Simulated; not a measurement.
# Ce2Fe4, PBE: a self-consistent calculation at fixed positions

Program: an electronic-structure code (development build), plane waves with its own PAW datasets. The cell is a known structure type with other elements put in, then strained and with its atoms displaced. It was generated, and needn't be a real material.

## Input

Lengths are in Å, energies in eV and positions fractional. Keys for the starting density, mixing and convergence are left out.

```yaml
crystal:
  lattice:
    - [0.013623, 3.877023, 3.832899]
    - [3.853409, -0.018906, 3.865427]
    - [3.865762, 3.921904, -0.031259]
  atoms:
    - { symbol: Ce, position: [0.020931, 0.991103, 0.010091] }
    - { symbol: Ce, position: [0.278015, 0.241241, 0.28803] }
    - { symbol: Fe, position: [0.596858, 0.628048, 0.663193] }
    - { symbol: Fe, position: [0.085857, 0.611766, 0.678685] }
    - { symbol: Fe, position: [0.623924, 0.623919, 0.131866] }
    - { symbol: Fe, position: [0.666539, 0.105725, 0.598752] }
kpoints:
  mp_grid: { grid: [4, 4, 4], shift: [0.5, 0.0, 0.0] }
magnetization:
  spin_polarized: false
scf:
  occupations: { method: fermi_dirac }
  lower_state_search: "off"
hamiltonian:
  pseudopotentials: { kind: paw }
  xc: pbe
basis:
  ecutwfc: 420
```

## Result

- Free energy: -31070.8776 eV per cell, -5178.4796 eV per atom (its zero depends on the PAW datasets)
- Energy extrapolated to zero smearing: -31070.5898 eV per cell
- Valence electrons: 88
- k-points at the start of the run: 32
- Spin: not polarised

Electrons near each atom are the smooth valence density's integral over a sphere (radii in Å: Ce 1.40, Fe 1.40). The spheres may overlap, only waves up to 11 Å⁻¹ are summed, and the values aren't ionic charges.

| Atom | Electrons |
|---|---|
| Ce 1 | 9.39 |
| Ce 2 | 9.39 |
| Fe 3 | 15.46 |
| Fe 4 | 15.48 |
| Fe 5 | 15.47 |
| Fe 6 | 15.47 |

Long-wave Fourier components of the smooth valence density, as its integral over the cell times exp(-iG·r), in electrons:

| h k l | d, Å | Re | Im |
|---|---|---|---|
| 0 0 1 | 4.508 | -9.12 | 14.0 |
| 0 1 0 | 4.489 | -10.9 | 12.7 |
| 1 1 1 | 4.461 | -8.48 | -14.0 |
| 1 0 0 | 4.440 | -9.89 | 13.7 |
| 1 0 1 | 3.909 | 0.04 | 1.41 |
| 1 1 0 | 3.864 | -0.13 | -0.37 |
| 0 1 1 | 3.853 | -9.68 | 1.46 |
| 0 1 -1 | 2.771 | 6.37 | 8.38 |
| 1 1 2 | 2.753 | 6.65 | -0.34 |
| 1 -1 0 | 2.735 | 8.09 | 2.79 |
| 1 2 1 | 2.729 | 7.46 | -1.38 |
| 1 0 -1 | 2.728 | 7.40 | -6.61 |
| 2 1 1 | 2.726 | 6.90 | -9.30 |
| 1 0 2 | 2.366 | 17.5 | 16.2 |

This state isn't known to be the ground state.
